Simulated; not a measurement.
# I4Tl2Ag2, r2SCAN: a self-consistent calculation at fixed positions

Program: an electronic-structure code (development build), plane waves with its own PAW datasets. The cell matches entry 1509391 of the Crystallography Open Database, at 0.996 times its volume per atom.

## Input

Lengths are in Å, energies in eV and positions fractional. Keys for the starting density, mixing and convergence are left out.

```yaml
crystal:
  lattice:
    - [-4.163951, 4.163951, 3.824445]
    - [4.163951, -4.163951, 3.824445]
    - [4.163951, 4.163951, -3.824445]
  atoms:
    - { symbol: I, position: [0.682, 0.182, 0.864] }
    - { symbol: I, position: [0.182, 0.318, 0.5] }
    - { symbol: I, position: [0.318, 0.818, 0.136] }
    - { symbol: I, position: [0.818, 0.682, 0.5] }
    - { symbol: Tl, position: [0.25, 0.25, 0.0] }
    - { symbol: Tl, position: [0.75, 0.75, 0.0] }
    - { symbol: Ag, position: [0.25, 0.75, 0.5] }
    - { symbol: Ag, position: [0.75, 0.25, 0.5] }
kpoints:
  mp_grid: { grid: [3, 3, 3], shift: [0.5, 0.5, 0.5] }
magnetization:
  spin_polarized: false
scf:
  occupations: { method: fermi_dirac }
  lower_state_search: "off"
hamiltonian:
  pseudopotentials: { kind: paw }
  xc: r2scan
basis:
  ecutwfc: 500
```

## Result

- Free energy: -68241.4067 eV per cell, -8530.1758 eV per atom (its zero depends on the PAW datasets)
- Energy extrapolated to zero smearing: -68241.4066 eV per cell
- Valence electrons: 132
- k-points at the start of the run: 6
- Spin: not polarised

Electrons near each atom are the smooth valence density's integral over a sphere (radii in Å: I 1.40, Tl 1.40, Ag 1.40). The spheres may overlap, only waves up to 11 Å⁻¹ are summed, and the values aren't ionic charges.

| Atom | Electrons |
|---|---|
| I 1 | 15.11 |
| I 2 | 15.11 |
| I 3 | 15.11 |
| I 4 | 15.11 |
| Tl 5 | 11.13 |
| Tl 6 | 11.13 |
| Ag 7 | 17.96 |
| Ag 8 | 17.96 |

Long-wave Fourier components of the smooth valence density, as its integral over the cell times exp(-iG·r), in electrons:

| h k l | d, Å | Re | Im |
|---|---|---|---|
| 0 0 1 | 5.889 | -22.5 | 0.00 |
| 1 -1 0 | 5.889 | -22.5 | 0.00 |
| 1 -1 1 | 4.164 | 15.0 | 0.00 |
| 1 -1 -1 | 4.164 | 15.0 | 0.00 |
| 1 1 -1 | 3.824 | 2.23 | 0.00 |
| 0 1 1 | 3.349 | 30.3 | 0.00 |
| 0 1 -2 | 3.349 | -30.3 | 0.00 |
| 1 0 1 | 3.349 | -30.3 | 0.00 |
| 1 0 -2 | 3.349 | 30.3 | 0.00 |
| 1 -2 0 | 3.349 | -30.3 | 0.00 |
| 1 -2 1 | 3.349 | 30.3 | 0.00 |
| 2 -1 0 | 3.349 | 30.3 | 0.00 |
| 2 -1 -1 | 3.349 | -30.3 | 0.00 |
| 0 2 -1 | 3.207 | 4.36 | 0.00 |

This state isn't known to be the ground state.
